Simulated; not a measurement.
# Sr4N2Br2, r2SCAN: a self-consistent calculation at fixed positions

Program: an electronic-structure code (development build), plane waves with its own PAW datasets. The cell is strained, with displaced atoms. It was generated, and needn't be a real material.

## Input

Lengths are in Å, energies in eV and positions fractional. Keys for the starting density, mixing and convergence are left out.

```yaml
crystal:
  lattice:
    - [5.954562, 3.427374, 0.016599]
    - [-1.97163, 3.40447, -0.002826]
    - [2.002833, 1.146801, 7.342727]
  atoms:
    - { symbol: Sr, position: [0.280027, 0.524165, 0.695859] }
    - { symbol: Sr, position: [0.726852, 0.009742, 0.688992] }
    - { symbol: Sr, position: [0.17781, 0.06321, 0.345979] }
    - { symbol: Sr, position: [0.719615, 0.50958, 0.341358] }
    - { symbol: "N", position: [0.998578, 0.451315, 0.526368] }
    - { symbol: "N", position: [0.481053, 0.957151, 0.535103] }
    - { symbol: Br, position: [0.006981, 0.985562, 0.998035] }
    - { symbol: Br, position: [0.561815, 0.521067, 0.978869] }
kpoints:
  mp_grid: { grid: [3, 5, 3], shift: [0.0, 0.5, 0.0] }
magnetization:
  spin_polarized: false
scf:
  occupations: { method: fermi_dirac }
  lower_state_search: "off"
hamiltonian:
  pseudopotentials: { kind: paw }
  xc: r2scan
basis:
  ecutwfc: 500
```

## Result

- Free energy: -20586.3741 eV per cell, -2573.2968 eV per atom (its zero depends on the PAW datasets)
- Energy extrapolated to zero smearing: -20586.3741 eV per cell
- Valence electrons: 64
- k-points at the start of the run: 23
- Spin: not polarised

Electrons near each atom are the smooth valence density's integral over a sphere (radii in Å: Sr 1.40, N 1.02, Br 1.40). The spheres may overlap, only waves up to 11 Å⁻¹ are summed, and the values aren't ionic charges.

| Atom | Electrons |
|---|---|
| Sr 1 | 8.18 |
| Sr 2 | 8.23 |
| Sr 3 | 8.24 |
| Sr 4 | 8.09 |
| N 5 | 4.76 |
| N 6 | 4.78 |
| Br 7 | 6.15 |
| Br 8 | 6.19 |

Long-wave Fourier components of the smooth valence density, as the integral over the cell of the density times exp(-iG·r), in electrons:

| h k l | d, Å | Re | Im |
|---|---|---|---|
| 0 0 1 | 7.337 | -13.0 | 4.64 |
| 1 0 0 | 6.549 | -0.18 | 2.14 |
| 1 0 1 | 5.841 | 0.64 | -2.93 |
| 1 0 -1 | 4.285 | -0.30 | 5.68 |
| 0 1 0 | 3.934 | -0.29 | -0.61 |
| 1 0 2 | 3.715 | 1.11 | 2.89 |
| 0 0 2 | 3.669 | 2.65 | 0.98 |
| 0 1 -1 | 3.469 | 1.88 | 1.70 |
| 0 1 1 | 3.465 | -2.09 | 1.95 |
| 2 0 1 | 3.397 | 0.93 | -1.10 |
| 1 -1 0 | 3.376 | 3.43 | 2.30 |
| 1 1 0 | 3.369 | 1.35 | -4.64 |
| 2 0 0 | 3.275 | -4.25 | -7.25 |
| 1 -1 1 | 3.268 | -5.25 | -7.94 |

This state isn't known to be the ground state.
